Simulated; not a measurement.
# O2Rb2Hg, PBE: a self-consistent calculation at fixed positions

Program: an electronic-structure code (development build), plane waves with its own PAW datasets. The cell is strained, with displaced atoms. It was generated, and needn't be a real material.

## Input

Lengths are in Å, energies in eV and positions fractional. Keys for the starting density, mixing and convergence are left out.

```yaml
crystal:
  lattice:
    - [0.037522, 4.021402, 0.007817]
    - [4.058101, 0.037522, -0.046069]
    - [2.126955, 2.016033, -7.172337]
  atoms:
    - { symbol: O, position: [0.147188, 0.138281, 0.716019] }
    - { symbol: O, position: [0.858129, 0.867179, 0.279123] }
    - { symbol: Rb, position: [0.330813, 0.328351, 0.321966] }
    - { symbol: Rb, position: [0.669671, 0.663438, 0.680723] }
    - { symbol: Hg, position: [0.993263, 0.99955, 0.998156] }
kpoints:
  mp_grid: { grid: [5, 5, 3], shift: [0.0, 0.5, 0.5] }
magnetization:
  spin_polarized: false
scf:
  occupations: { method: gaussian, width: 0.0737 }
  lower_state_search: "off"
hamiltonian:
  pseudopotentials: { kind: paw }
  xc: pbe
basis:
  ecutwfc: 420
```

## Result

- Free energy: -21483.1174 eV per cell, -4296.6235 eV per atom (its zero depends on the PAW datasets)
- Energy extrapolated to zero smearing: -21483.1174 eV per cell
- Valence electrons: 50
- k-points at the start of the run: 38
- Spin: not polarised

Electrons near each atom are the smooth valence density's integral over a sphere (radii in Å: O 0.95, Rb 1.40, Hg 1.40). The spheres may overlap, only waves up to 11 Å⁻¹ are summed, and the values aren't ionic charges.

| Atom | Electrons |
|---|---|
| O 1 | 5.56 |
| O 2 | 5.56 |
| Rb 3 | 7.50 |
| Rb 4 | 7.50 |
| Hg 5 | 18.79 |

Long-wave Fourier components of the smooth valence density, as the integral over the cell of the density times exp(-iG·r), in electrons:

| h k l | d, Å | Re | Im |
|---|---|---|---|
| 0 0 1 | 7.152 | 9.25 | 0.23 |
| 0 1 1 | 3.926 | 15.0 | 0.10 |
| 0 1 0 | 3.880 | 16.2 | -0.22 |
| 1 0 0 | 3.875 | 15.9 | 0.53 |
| 1 0 1 | 3.867 | 15.2 | 0.86 |
| 0 0 2 | 3.576 | -1.84 | 0.15 |
| 0 1 2 | 3.125 | 13.2 | 0.30 |
| 1 0 -1 | 3.080 | 13.1 | 0.72 |
| 1 0 2 | 3.067 | 13.1 | 0.57 |
| 0 1 -1 | 3.056 | 13.2 | 0.44 |
| 1 1 1 | 2.883 | 28.6 | 0.65 |
| 1 -1 0 | 2.830 | 28.1 | 0.26 |
| 1 1 2 | 2.686 | 7.09 | 0.76 |
| 1 1 0 | 2.662 | 5.91 | 0.46 |

This state isn't known to be the ground state.
